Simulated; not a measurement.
# NaPb2ReO6, r2SCAN: a self-consistent calculation at fixed positions

Program: an electronic-structure code (development build), plane waves with its own PAW datasets. The cell is a known structure type with other elements put in, at an estimated volume. It was generated, and needn't be a real material.

## Input

Lengths are in Å, energies in eV and positions fractional. Keys for the starting density, mixing and convergence are left out.

```yaml
crystal:
  lattice:
    - [0.0, 3.99864753, 3.99864753]
    - [3.99864753, 0.0, 3.99864753]
    - [3.99864753, 3.99864753, 0.0]
  atoms:
    - { symbol: Na, position: [0.5, 0.5, 0.5] }
    - { symbol: Pb, position: [0.25, 0.25, 0.25] }
    - { symbol: Pb, position: [0.75, 0.75, 0.75] }
    - { symbol: Re, position: [0.0, 0.0, 0.0] }
    - { symbol: O, position: [0.776, 0.224, 0.224] }
    - { symbol: O, position: [0.224, 0.776, 0.224] }
    - { symbol: O, position: [0.224, 0.776, 0.776] }
    - { symbol: O, position: [0.776, 0.224, 0.776] }
    - { symbol: O, position: [0.224, 0.224, 0.776] }
    - { symbol: O, position: [0.776, 0.776, 0.224] }
kpoints:
  mp_grid: { grid: [4, 4, 4], shift: [0.0, 0.0, 0.0] }
magnetization:
  spin_polarized: false
scf:
  occupations: { method: fermi_dirac }
  lower_state_search: "off"
hamiltonian:
  pseudopotentials: { kind: paw }
  xc: r2scan
basis:
  ecutwfc: 500
```

## Result

- Free energy: -39621.8320 eV per cell, -3962.1832 eV per atom (its zero depends on the PAW datasets)
- Energy extrapolated to zero smearing: -39621.8320 eV per cell
- Valence electrons: 88
- k-points at the start of the run: 8
- Spin: not polarised

Electrons near each atom are the smooth valence density's integral over a sphere (radii in Å: Na 1.40, Pb 1.40, Re 1.40, O 0.95). The spheres may overlap, only waves up to 11 Å⁻¹ are summed, and the values aren't ionic charges.

| Atom | Electrons |
|---|---|
| Na 1 | 8.81 |
| Pb 2 | 11.70 |
| Pb 3 | 11.70 |
| Re 4 | 16.29 |
| O 5 | 5.83 |
| O 6 | 5.83 |
| O 7 | 5.83 |
| O 8 | 5.83 |
| O 9 | 5.83 |
| O 10 | 5.83 |

Long-wave Fourier components of the smooth valence density, as its integral over the cell times exp(-iG·r), in electrons:

| h k l | d, Å | Re | Im |
|---|---|---|---|
| 0 0 1 | 4.617 | 8.49 | 0.00 |
| 0 1 0 | 4.617 | 8.49 | 0.00 |
| 1 0 0 | 4.617 | 8.49 | 0.00 |
| 1 1 1 | 4.617 | 8.49 | 0.00 |
| 0 1 1 | 3.999 | 9.74 | 0.00 |
| 1 0 1 | 3.999 | 9.74 | 0.00 |
| 1 1 0 | 3.999 | 9.74 | 0.00 |
| 0 1 -1 | 2.828 | 20.2 | 0.00 |
| 1 0 -1 | 2.828 | 20.2 | 0.00 |
| 1 1 2 | 2.828 | 20.2 | 0.00 |
| 1 2 1 | 2.828 | 20.2 | 0.00 |
| 1 -1 0 | 2.828 | 20.2 | 0.00 |
| 2 1 1 | 2.828 | 20.2 | 0.00 |
| 0 1 2 | 2.411 | -1.02 | 0.00 |

This state isn't known to be the ground state.
